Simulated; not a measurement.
# Si3Hf4, PBE: a self-consistent calculation at fixed positions

Program: an electronic-structure code (development build), plane waves with its own PAW datasets. The cell is a crystal's, with a point defect. It was generated, and needn't be a real material.

## Input

Lengths are in Å, energies in eV and positions fractional. Keys for the starting density, mixing and convergence are left out.

```yaml
crystal:
  lattice:
    - [6.83536, 0.023768, 0.010321]
    - [0.013014, 3.761433, 0.00153]
    - [0.007825, 0.002119, 5.206356]
  atoms:
    - { symbol: Si, position: [0.04252, 0.238161, 0.618622] }
    - { symbol: Si, position: [0.455928, 0.751398, 0.121932] }
    - { symbol: Si, position: [0.957926, 0.721029, 0.368987] }
    - { symbol: Hf, position: [0.179844, 0.252014, 0.129603] }
    - { symbol: Hf, position: [0.320262, 0.733434, 0.645715] }
    - { symbol: Hf, position: [0.679705, 0.260187, 0.350958] }
    - { symbol: Hf, position: [0.820237, 0.754862, 0.863875] }
kpoints:
  mp_grid: { grid: [3, 5, 4], shift: [0.0, 0.5, 0.0] }
magnetization:
  spin_polarized: false
scf:
  occupations: { method: fermi_dirac }
  lower_state_search: "off"
hamiltonian:
  pseudopotentials: { kind: paw }
  xc: pbe
basis:
  ecutwfc: 420
```

## Result

- Free energy: -64796.4884 eV per cell, -9256.6412 eV per atom (its zero depends on the PAW datasets)
- Energy extrapolated to zero smearing: -64796.4167 eV per cell
- Valence electrons: 116
- k-points at the start of the run: 31
- Spin: not polarised

Electrons near each atom are the smooth valence density's integral over a sphere (radii in Å: Si 1.40, Hf 1.40). The spheres may overlap, only waves up to 11 Å⁻¹ are summed, and the values aren't ionic charges.

| Atom | Electrons |
|---|---|
| Si 1 | 3.94 |
| Si 2 | 3.67 |
| Si 3 | 3.94 |
| Hf 4 | 24.09 |
| Hf 5 | 23.98 |
| Hf 6 | 24.00 |
| Hf 7 | 23.95 |

Long-wave Fourier components of the smooth valence density, as its integral over the cell times exp(-iG·r), in electrons:

| h k l | d, Å | Re | Im |
|---|---|---|---|
| 1 0 0 | 6.835 | 3.02 | -0.91 |
| 0 0 1 | 5.206 | 1.34 | -1.70 |
| 1 0 1 | 4.148 | 20.6 | 0.99 |
| 1 0 -1 | 4.136 | 15.6 | -2.35 |
| 0 1 0 | 3.761 | -3.18 | 1.78 |
| 2 0 0 | 3.418 | -43.8 | 0.79 |
| 1 1 0 | 3.305 | 0.80 | -0.09 |
| 1 -1 0 | 3.286 | 1.77 | 2.62 |
| 0 1 1 | 3.050 | -49.4 | 0.35 |
| 0 1 -1 | 3.048 | 53.6 | -0.16 |
| 2 0 1 | 2.861 | -40.8 | -0.92 |
| 2 0 -1 | 2.853 | 36.8 | 0.55 |
| 1 1 1 | 2.793 | -38.8 | -0.65 |
| 1 1 -1 | 2.788 | -37.0 | -0.41 |

This state isn't known to be the ground state.
